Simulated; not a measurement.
# Ba2Zn2P2F2O, a composed functional: a self-consistent calculation at fixed positions

Program: an electronic-structure code (development build), plane waves with its own PAW datasets. The cell is a crystal's, with a point defect. It was generated, and needn't be a real material.

## Input

Lengths are in Å, energies in eV and positions fractional. Keys for the starting density, mixing and convergence are left out.

```yaml
crystal:
  lattice:
    - [4.321897, -0.014848, 0.007995]
    - [-0.014848, 4.272141, -0.00875]
    - [0.018193, -0.019911, 9.766777]
  atoms:
    - { symbol: Ba, position: [0.261442, 0.264222, 0.33115] }
    - { symbol: Ba, position: [0.731249, 0.721441, 0.665552] }
    - { symbol: Zn, position: [0.245987, 0.748077, 0.998119] }
    - { symbol: Zn, position: [0.749812, 0.255521, 0.008566] }
    - { symbol: P, position: [0.75221, 0.741459, 0.148122] }
    - { symbol: P, position: [0.251881, 0.241508, 0.842415] }
    - { symbol: F, position: [0.261358, 0.751418, 0.504636] }
    - { symbol: F, position: [0.741383, 0.232315, 0.488431] }
    - { symbol: O, position: [0.326229, 0.158937, 0.042118] }
kpoints:
  mp_grid: { grid: [3, 3, 1], shift: [0, 0, 0] }
magnetization:
  spin_polarized: false
scf:
  occupations: { method: fermi_dirac }
hamiltonian:
  pseudopotentials: { kind: paw }
  xc: { exchange: pbe, correlation: pbe, exx: { coeff: 0.179 } }
basis:
  ecutwfc: 420
```

## Result

The hybrid ran on the mesh above. Its free energy and density were then corrected to a 4×4×2 mesh, by adding the change that a PBE run showed between the two meshes.

- Free energy: -22245.4090 eV per cell, -2471.7121 eV per atom (its zero depends on the PAW datasets)
- Valence electrons: 74
- k-points at the start of the run: 5
- Spin: not polarised

Electrons near each atom are the smooth valence density's integral over a sphere (radii in Å: Ba 1.40, Zn 1.40, P 1.39, F 0.96, O 0.95). The spheres may overlap, only waves up to 11 Å⁻¹ are summed, and the values aren't ionic charges.

| Atom | Electrons |
|---|---|
| Ba 1 | 7.33 |
| Ba 2 | 7.32 |
| Zn 3 | 11.58 |
| Zn 4 | 11.47 |
| P 5 | 4.48 |
| P 6 | 4.49 |
| F 7 | 6.72 |
| F 8 | 6.72 |
| O 9 | 5.72 |

Long-wave Fourier components of the smooth valence density, as its integral over the cell times exp(-iG·r), in electrons:

| h k l | d, Å | Re | Im |
|---|---|---|---|
| 0 0 1 | 9.767 | 11.4 | -2.35 |
| 0 0 2 | 4.883 | 29.1 | -3.35 |
| 1 0 0 | 4.322 | -4.00 | -4.49 |
| 0 1 0 | 4.272 | 1.58 | -4.25 |
| 1 0 1 | 3.958 | -4.82 | -3.87 |
| 1 0 -1 | 3.947 | 3.40 | -4.54 |
| 0 1 -1 | 3.920 | 8.55 | -3.13 |
| 0 1 1 | 3.908 | -4.43 | -4.82 |
| 0 0 3 | 3.256 | 12.7 | -5.50 |
| 1 0 2 | 3.242 | 6.60 | -2.02 |
| 1 0 -2 | 3.231 | -10.4 | -4.43 |
| 0 1 -2 | 3.222 | -5.65 | -2.13 |
| 0 1 2 | 3.209 | 11.4 | -3.46 |
| 1 -1 0 | 3.049 | -15.3 | -4.04 |

This state isn't known to be the ground state.
